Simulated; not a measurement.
# Y2Ag2O4Br, PBE: a self-consistent calculation at fixed positions

Program: an electronic-structure code (development build), plane waves with its own PAW datasets. The cell is a crystal's, with a point defect. It was generated, and needn't be a real material.

## Input

Lengths are in Å, energies in eV and positions fractional. Keys for the starting density, mixing and convergence are left out.

```yaml
crystal:
  lattice:
    - [3.752755, 0.020294, -1.8e-05]
    - [-1.858803, 3.198712, 0.011503]
    - [-6.2e-05, 0.046948, 13.361203]
  atoms:
    - { symbol: "Y", position: [0.985888, 0.037933, 0.002033] }
    - { symbol: "Y", position: [0.969116, 0.029311, 0.511747] }
    - { symbol: Ag, position: [0.349388, 0.662013, 0.259461] }
    - { symbol: Ag, position: [0.666708, 0.299612, 0.750929] }
    - { symbol: O, position: [0.307442, 0.593097, 0.075749] }
    - { symbol: O, position: [0.691872, 0.352194, 0.5817] }
    - { symbol: O, position: [0.362913, 0.759197, 0.413511] }
    - { symbol: O, position: [0.665732, 0.324481, 0.915027] }
    - { symbol: Br, position: [0.362425, 0.603409, 0.840696] }
kpoints:
  mp_grid: { grid: [6, 6, 2], shift: [0.0, 0.5, 0.0] }
magnetization:
  spin_polarized: false
scf:
  occupations: { method: gaussian, width: 0.2459 }
  lower_state_search: "off"
hamiltonian:
  pseudopotentials: { kind: paw }
  xc: pbe
basis:
  ecutwfc: 420
```

## Result

- Free energy: -27934.1482 eV per cell, -3103.7942 eV per atom (its zero depends on the PAW datasets)
- Energy extrapolated to zero smearing: -27934.0823 eV per cell
- Valence electrons: 91
- k-points at the start of the run: 36
- Spin: not polarised

Electrons near each atom are the smooth valence density's integral over a sphere (radii in Å: Y 1.40, Ag 1.40, O 0.95, Br 1.40). The spheres may overlap, only waves up to 11 Å⁻¹ are summed, and the values aren't ionic charges.

| Atom | Electrons |
|---|---|
| Y 1 | 9.02 |
| Y 2 | 8.82 |
| Ag 3 | 17.88 |
| Ag 4 | 18.31 |
| O 5 | 5.63 |
| O 6 | 5.65 |
| O 7 | 5.58 |
| O 8 | 5.69 |
| Br 9 | 6.54 |

Long-wave Fourier components of the smooth valence density, as its integral over the cell times exp(-iG·r), in electrons:

| h k l | d, Å | Re | Im |
|---|---|---|---|
| 0 0 1 | 13.361 | 2.77 | 6.42 |
| 0 0 2 | 6.681 | -7.10 | 6.54 |
| 0 0 3 | 4.454 | -1.11 | 1.69 |
| 0 0 4 | 3.340 | 27.1 | -8.91 |
| 1 0 0 | 3.255 | -14.2 | 0.34 |
| 1 -1 0 | 3.224 | -13.1 | 9.05 |
| 0 1 0 | 3.209 | -11.2 | -2.46 |
| 1 0 1 | 3.165 | -28.0 | -2.32 |
| 1 0 -1 | 3.160 | 28.1 | -2.49 |
| 1 -1 -1 | 3.137 | -23.6 | 5.82 |
| 1 -1 1 | 3.132 | 29.1 | -0.99 |
| 0 1 1 | 3.125 | 25.3 | -1.68 |
| 0 1 -1 | 3.115 | -33.3 | -2.39 |
| 1 0 2 | 2.930 | 22.9 | -3.65 |

This state isn't known to be the ground state.
